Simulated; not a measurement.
# TbBPt3, r2SCAN +U: a self-consistent calculation at fixed positions

Program: an electronic-structure code (development build), plane waves with its own PAW datasets. The cell is a known structure type with other elements put in, then strained and with its atoms displaced. It was generated, and needn't be a real material.

## Input

Lengths are in Å, energies in eV and positions fractional. Keys for the starting density, mixing and convergence are left out.

```yaml
crystal:
  lattice:
    - [4.263013, -0.009532, -0.001893]
    - [-0.009532, 4.189372, 0.043729]
    - [-0.001893, 0.043729, 4.239959]
  atoms:
    - { symbol: Tb, position: [0.05334, 0.98778, 0.05357] }
    - { symbol: B, position: [0.49472, 0.520308, 0.492497] }
    - { symbol: Pt, position: [0.995379, 0.482619, 0.50728] }
    - { symbol: Pt, position: [0.480953, 0.044947, 0.538533] }
    - { symbol: Pt, position: [0.51069, 0.522535, 0.978397] }
kpoints:
  mp_grid: { grid: [4, 4, 4], shift: [0.5, 0.5, 0.5] }
magnetization:
  spin_polarized: false
scf:
  occupations: { method: fermi_dirac }
hamiltonian:
  pseudopotentials: { kind: paw }
  xc: r2scan
  hubbard:
    projectors: all-electron-ortho-atomic
    sites: [{ species: Pt, l: d, u_eff: 5.03 }]
basis:
  ecutwfc: 500
```

## Result

- Free energy: -47714.8572 eV per cell, -9542.9714 eV per atom (its zero depends on the PAW datasets)
- Energy extrapolated to zero smearing: -47714.7860 eV per cell
- Valence electrons: 76
- k-points at the start of the run: 32
- Spin: not polarised

Electrons near each atom are the smooth valence density's integral over a sphere (radii in Å: Tb 1.40, B 1.15, Pt 1.40). The spheres may overlap, only waves up to 11 Å⁻¹ are summed, and the values aren't ionic charges.

| Atom | Electrons |
|---|---|
| Tb 1 | 16.88 |
| B 2 | 3.43 |
| Pt 3 | 17.40 |
| Pt 4 | 17.48 |
| Pt 5 | 17.43 |

Eigenvalues of the Hubbard occupation matrices (for one spin):

- Pt 3 5d: 0.86 0.90 0.92 0.94 0.95
- Pt 4 5d: 0.86 0.90 0.91 0.94 0.95
- Pt 5 5d: 0.86 0.90 0.91 0.94 0.95

Long-wave Fourier components of the smooth valence density, as its integral over the cell times exp(-iG·r), in electrons:

| h k l | d, Å | Re | Im |
|---|---|---|---|
| 1 0 0 | 4.263 | -2.24 | -5.16 |
| 0 0 1 | 4.239 | -2.07 | 1.00 |
| 0 1 0 | 4.189 | -1.89 | -2.06 |
| 0 1 1 | 3.011 | 2.93 | 3.24 |
| 1 0 -1 | 3.007 | 1.39 | 5.29 |
| 1 0 1 | 3.005 | -0.73 | -9.03 |
| 1 -1 0 | 2.994 | 1.76 | -7.04 |
| 1 1 0 | 2.981 | 1.47 | -5.10 |
| 0 1 -1 | 2.949 | 1.16 | 9.45 |
| 1 -1 -1 | 2.464 | 33.5 | 3.63 |
| 1 1 1 | 2.455 | 32.8 | -8.70 |
| 1 -1 1 | 2.428 | 31.8 | -4.56 |
| 1 1 -1 | 2.422 | 34.0 | 0.18 |
| 2 0 0 | 2.131 | 28.3 | -3.96 |

This state isn't known to be the ground state.
